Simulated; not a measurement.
# O6Au4, a composed functional: a self-consistent calculation at fixed positions

Program: an electronic-structure code (development build), plane waves with its own PAW datasets. The cell matches entry 2105390 of the Crystallography Open Database, at 0.997 times its volume per atom.

## Input

Lengths are in Å, energies in eV and positions fractional. Keys for the starting density, mixing and convergence are left out.

```yaml
crystal:
  lattice:
    - [0.0, 5.25518119, 1.91724196]
    - [6.40762444, 0.0, 1.91724196]
    - [6.40762444, 5.25518119, 0.0]
  atoms:
    - { symbol: O, position: [0.8107, 0.8107, 0.1893] }
    - { symbol: O, position: [0.0607, 0.0607, 0.4393] }
    - { symbol: O, position: [0.7741, 0.4723, 0.6927] }
    - { symbol: O, position: [0.4723, 0.7741, 0.0609] }
    - { symbol: O, position: [0.1891, 0.5573, 0.7777] }
    - { symbol: O, position: [0.5573, 0.1891, 0.4759] }
    - { symbol: Au, position: [0.6787, 0.3213, 0.5871] }
    - { symbol: Au, position: [0.3213, 0.6787, 0.4129] }
    - { symbol: Au, position: [0.8371, 0.6629, 0.9287] }
    - { symbol: Au, position: [0.6629, 0.8371, 0.5713] }
kpoints:
  mp_grid: { grid: [5, 5, 5], shift: [0.5, 0.0, 0.5] }
magnetization:
  spin_polarized: false
scf:
  occupations: { method: fermi_dirac }
  lower_state_search: "off"
hamiltonian:
  pseudopotentials: { kind: paw }
  xc: { exchange: { rpw86: 0.82, b88: 0.18 }, correlation: lyp }
basis:
  ecutwfc: 420
```

## Result

- Free energy: -56254.6457 eV per cell, -5625.4646 eV per atom (its zero depends on the PAW datasets)
- Energy extrapolated to zero smearing: -56254.6450 eV per cell
- Valence electrons: 112
- k-points at the start of the run: 27
- Spin: not polarised

Electrons near each atom are the smooth valence density's integral over a sphere (radii in Å: O 0.95, Au 1.40). The spheres may overlap, only waves up to 11 Å⁻¹ are summed, and the values aren't ionic charges.

| Atom | Electrons |
|---|---|
| O 1 | 5.69 |
| O 2 | 5.69 |
| O 3 | 5.68 |
| O 4 | 5.68 |
| O 5 | 5.68 |
| O 6 | 5.68 |
| Au 7 | 18.16 |
| Au 8 | 18.16 |
| Au 9 | 18.16 |
| Au 10 | 18.16 |

Long-wave Fourier components of the smooth valence density, as its integral over the cell times exp(-iG·r), in electrons:

| h k l | d, Å | Re | Im |
|---|---|---|---|
| 1 1 2 | 4.063 | -4.52 | 0.00 |
| 1 -1 0 | 4.063 | -4.52 | 0.00 |
| 0 0 1 | 3.468 | -25.6 | 11.5 |
| 0 1 0 | 3.468 | -11.5 | 25.6 |
| 1 0 0 | 3.468 | -11.5 | 25.6 |
| 1 1 1 | 3.468 | -25.6 | -11.5 |
| 0 2 2 | 3.204 | 20.2 | 0.00 |
| 0 1 2 | 2.754 | -4.46 | 0.23 |
| 0 2 1 | 2.754 | 0.23 | -4.46 |
| 1 2 2 | 2.754 | -4.46 | -0.23 |
| 1 -1 -1 | 2.754 | 0.23 | -4.46 |
| 1 2 3 | 2.736 | 35.6 | 0.00 |
| 1 -2 -1 | 2.736 | -35.6 | 0.00 |
| 2 0 2 | 2.628 | -17.2 | 0.00 |

This state isn't known to be the ground state.
